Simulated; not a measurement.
# CsPbBr3, r2SCAN: a self-consistent calculation at fixed positions

Program: an electronic-structure code (development build), plane waves with its own PAW datasets. The cell is a known structure type with other elements put in, then strained and with its atoms displaced. It was generated, and needn't be a real material.

## Input

Lengths are in Å, energies in eV and positions fractional. Keys for the starting density, mixing and convergence are left out.

```yaml
crystal:
  lattice:
    - [5.649781, 0.018912, 0.005332]
    - [0.018912, 5.647001, -0.097194]
    - [0.005332, -0.097194, 5.757414]
  atoms:
    - { symbol: Cs, position: [0.943406, 0.996431, 0.989913] }
    - { symbol: Pb, position: [0.49941, 0.410618, 0.459304] }
    - { symbol: Br, position: [0.013506, 0.480031, 0.442549] }
    - { symbol: Br, position: [0.516834, 0.917049, 0.469418] }
    - { symbol: Br, position: [0.513288, 0.52194, 0.00556] }
kpoints:
  mp_grid: { grid: [3, 3, 3], shift: [0.5, 0.0, 0.5] }
magnetization:
  spin_polarized: false
scf:
  occupations: { method: fermi_dirac }
  lower_state_search: "off"
hamiltonian:
  pseudopotentials: { kind: paw }
  xc: r2scan
basis:
  ecutwfc: 500
```

## Result

- Free energy: -25992.1893 eV per cell, -5198.4379 eV per atom (its zero depends on the PAW datasets)
- Energy extrapolated to zero smearing: -25992.1893 eV per cell
- Valence electrons: 44
- k-points at the start of the run: 14
- Spin: not polarised

Electrons near each atom are the smooth valence density's integral over a sphere (radii in Å: Cs 1.40, Pb 1.40, Br 1.40). The spheres may overlap, only waves up to 11 Å⁻¹ are summed, and the values aren't ionic charges.

| Atom | Electrons |
|---|---|
| Cs 1 | 6.67 |
| Pb 2 | 11.95 |
| Br 3 | 6.15 |
| Br 4 | 6.15 |
| Br 5 | 6.15 |

Long-wave Fourier components of the smooth valence density, as its integral over the cell times exp(-iG·r), in electrons:

| h k l | d, Å | Re | Im |
|---|---|---|---|
| 0 0 1 | 5.755 | -9.78 | -5.70 |
| 1 0 0 | 5.650 | -10.9 | 2.74 |
| 0 1 0 | 5.644 | -9.46 | -3.00 |
| 0 1 -1 | 4.100 | 9.53 | 0.70 |
| 1 0 1 | 4.036 | 9.23 | 4.01 |
| 1 0 -1 | 4.027 | 9.50 | -0.15 |
| 1 1 0 | 4.007 | 8.20 | 3.91 |
| 1 -1 0 | 3.980 | 8.88 | 0.20 |
| 0 1 1 | 3.963 | 7.28 | 7.17 |
| 1 1 -1 | 3.324 | 5.64 | -2.36 |
| 1 -1 1 | 3.313 | 5.44 | 2.97 |
| 1 1 1 | 3.254 | 6.63 | -2.07 |
| 1 -1 -1 | 3.235 | 6.09 | 2.85 |
| 0 0 2 | 2.877 | 16.1 | 6.36 |

This state isn't known to be the ground state.
